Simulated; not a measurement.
# Mn2V2O6, a composed functional: a self-consistent calculation at fixed positions

Program: an electronic-structure code (development build), plane waves with its own PAW datasets. The cell is a known structure type with other elements put in, at an estimated volume. It was generated, and needn't be a real material.

## Input

Lengths are in Å, energies in eV and positions fractional. Keys for the starting density, mixing and convergence are left out.

```yaml
crystal:
  lattice:
    - [2.57487035, 4.45980397, 0.0]
    - [-2.57487035, 4.45980397, 0.0]
    - [-2.57487035, 1.48659833, 4.51818724]
  atoms:
    - { symbol: Mn, position: [0.27616, 0.44768, 0.82848] }
    - { symbol: Mn, position: [0.77616, 0.44768, 0.32848] }
    - { symbol: V, position: [0.0, 0.0, 0.0] }
    - { symbol: V, position: [0.5, 0.0, 0.5] }
    - { symbol: O, position: [0.1235, 0.1558, 0.1902] }
    - { symbol: O, position: [0.7207, 0.9333, 0.1902] }
    - { symbol: O, position: [0.346, 0.5305, 0.1902] }
    - { symbol: O, position: [0.2207, 0.1558, 0.6902] }
    - { symbol: O, position: [0.846, 0.9333, 0.6902] }
    - { symbol: O, position: [0.6235, 0.5305, 0.6902] }
kpoints:
  mp_grid: { grid: [4, 5, 4], shift: [0.5, 0.5, 0.5] }
magnetization:
  spin_polarized: false
scf:
  occupations: { method: fermi_dirac }
  lower_state_search: "off"
hamiltonian:
  pseudopotentials: { kind: paw }
  xc:
    exchange: { pbe: { weight: 1.0, kappa: 1.055, mu: 0.2331 } }
    correlation: lda
basis:
  ecutwfc: 420
```

## Result

- Free energy: -17215.9883 eV per cell, -1721.5988 eV per atom (its zero depends on the PAW datasets)
- Energy extrapolated to zero smearing: -17215.7694 eV per cell
- Valence electrons: 92
- k-points at the start of the run: 40
- Spin: not polarised

Electrons near each atom are the smooth valence density's integral over a sphere (radii in Å: Mn 1.40, V 1.40, O 0.95). The spheres may overlap, only waves up to 11 Å⁻¹ are summed, and the values aren't ionic charges.

| Atom | Electrons |
|---|---|
| Mn 1 | 14.36 |
| Mn 2 | 14.36 |
| V 3 | 13.30 |
| V 4 | 13.30 |
| O 5 | 5.75 |
| O 6 | 5.75 |
| O 7 | 5.75 |
| O 8 | 5.75 |
| O 9 | 5.75 |
| O 10 | 5.75 |

Long-wave Fourier components of the smooth valence density, as the integral over the cell of the density times exp(-iG·r), in electrons:

| h k l | d, Å | Re | Im |
|---|---|---|---|
| 0 1 0 | 3.725 | 1.76 | -9.75 |
| 1 1 1 | 3.725 | 1.76 | 9.75 |
| 1 0 -1 | 3.725 | 1.76 | -9.75 |
| 0 1 2 | 2.698 | 26.3 | -13.3 |
| 1 1 -1 | 2.698 | 26.3 | 13.3 |
| 1 0 1 | 2.698 | 26.3 | -13.3 |
| 1 2 1 | 2.575 | 22.6 | 0.00 |
| 1 -1 -1 | 2.575 | 22.6 | 0.00 |
| 2 1 0 | 2.575 | 22.6 | 0.00 |
| 0 0 2 | 2.259 | -11.9 | -0.43 |
| 1 2 0 | 2.237 | -14.8 | 5.82 |
| 1 2 2 | 2.237 | 14.8 | 5.82 |
| 1 -1 0 | 2.237 | 14.8 | 5.82 |
| 1 -1 -2 | 2.237 | -14.8 | 5.82 |

This state isn't known to be the ground state. Spin polarisation was switched off, and a magnetic state may lie much lower.
